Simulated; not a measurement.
# Ti6Hg2, PBE: a self-consistent calculation at fixed positions

Program: an electronic-structure code (development build), plane waves with its own PAW datasets. The cell is a slab in vacuum. It was generated, and needn't be a real material.

## Input

Lengths are in Å, energies in eV and positions fractional. Keys for the starting density, mixing and convergence are left out.

```yaml
crystal:
  lattice:
    - [5.083476, 0.0, 0.0]
    - [0.032052, 5.412579, 0.0]
    - [0.0, 0.0, 12.848639]
  atoms:
    - { symbol: Ti, position: [0.248579, 0.004726, 0.049766] }
    - { symbol: Ti, position: [0.522236, 0.750265, 0.244518] }
    - { symbol: Ti, position: [0.749361, 0.999969, 0.04883] }
    - { symbol: Ti, position: [0.524136, 0.257847, 0.249396] }
    - { symbol: Ti, position: [0.011338, 0.502159, 0.155089] }
    - { symbol: Ti, position: [0.039738, 0.512797, 0.349282] }
    - { symbol: Hg, position: [0.021477, 0.009905, 0.248522] }
    - { symbol: Hg, position: [0.496352, 0.491098, 0.04681] }
kpoints:
  mp_grid: { grid: [4, 4, 1], shift: [0.5, 0.0, 0.0] }
magnetization:
  spin_polarized: false
scf:
  occupations: { method: fermi_dirac }
  lower_state_search: "off"
hamiltonian:
  pseudopotentials: { kind: paw }
  xc: pbe
basis:
  ecutwfc: 420
```

## Result

- Free energy: -42619.3401 eV per cell, -5327.4175 eV per atom (its zero depends on the PAW datasets)
- Energy extrapolated to zero smearing: -42619.0769 eV per cell
- Valence electrons: 112
- k-points at the start of the run: 8
- Spin: not polarised

Electrons near each atom are the smooth valence density's integral over a sphere (radii in Å: Ti 1.40, Hg 1.40). The spheres may overlap, only waves up to 11 Å⁻¹ are summed, and the values aren't ionic charges.

| Atom | Electrons |
|---|---|
| Ti 1 | 10.83 |
| Ti 2 | 10.79 |
| Ti 3 | 10.82 |
| Ti 4 | 10.79 |
| Ti 5 | 10.80 |
| Ti 6 | 10.66 |
| Hg 7 | 18.82 |
| Hg 8 | 18.71 |

Long-wave Fourier components of the smooth valence density, as its integral over the cell times exp(-iG·r), in electrons:

| h k l | d, Å | Re | Im |
|---|---|---|---|
| 0 0 1 | 12.849 | 41.1 | -74.4 |
| 0 0 2 | 6.424 | -14.4 | -23.3 |
| 0 1 0 | 5.413 | -0.57 | -1.37 |
| 1 0 0 | 5.083 | -0.36 | -2.89 |
| 0 1 1 | 4.988 | 2.03 | -2.70 |
| 0 1 -1 | 4.988 | 3.29 | 0.18 |
| 1 0 1 | 4.727 | -17.8 | -7.34 |
| 1 0 -1 | 4.727 | -13.7 | 8.64 |
| 0 0 3 | 4.283 | 19.1 | 2.55 |
| 0 1 2 | 4.139 | -7.48 | -2.81 |
| 0 1 -2 | 4.139 | -6.16 | 2.28 |
| 1 0 2 | 3.986 | -15.0 | 8.91 |
| 1 0 -2 | 3.986 | -17.6 | -8.46 |
| 1 1 0 | 3.716 | 12.7 | 1.64 |

This state isn't known to be the ground state.
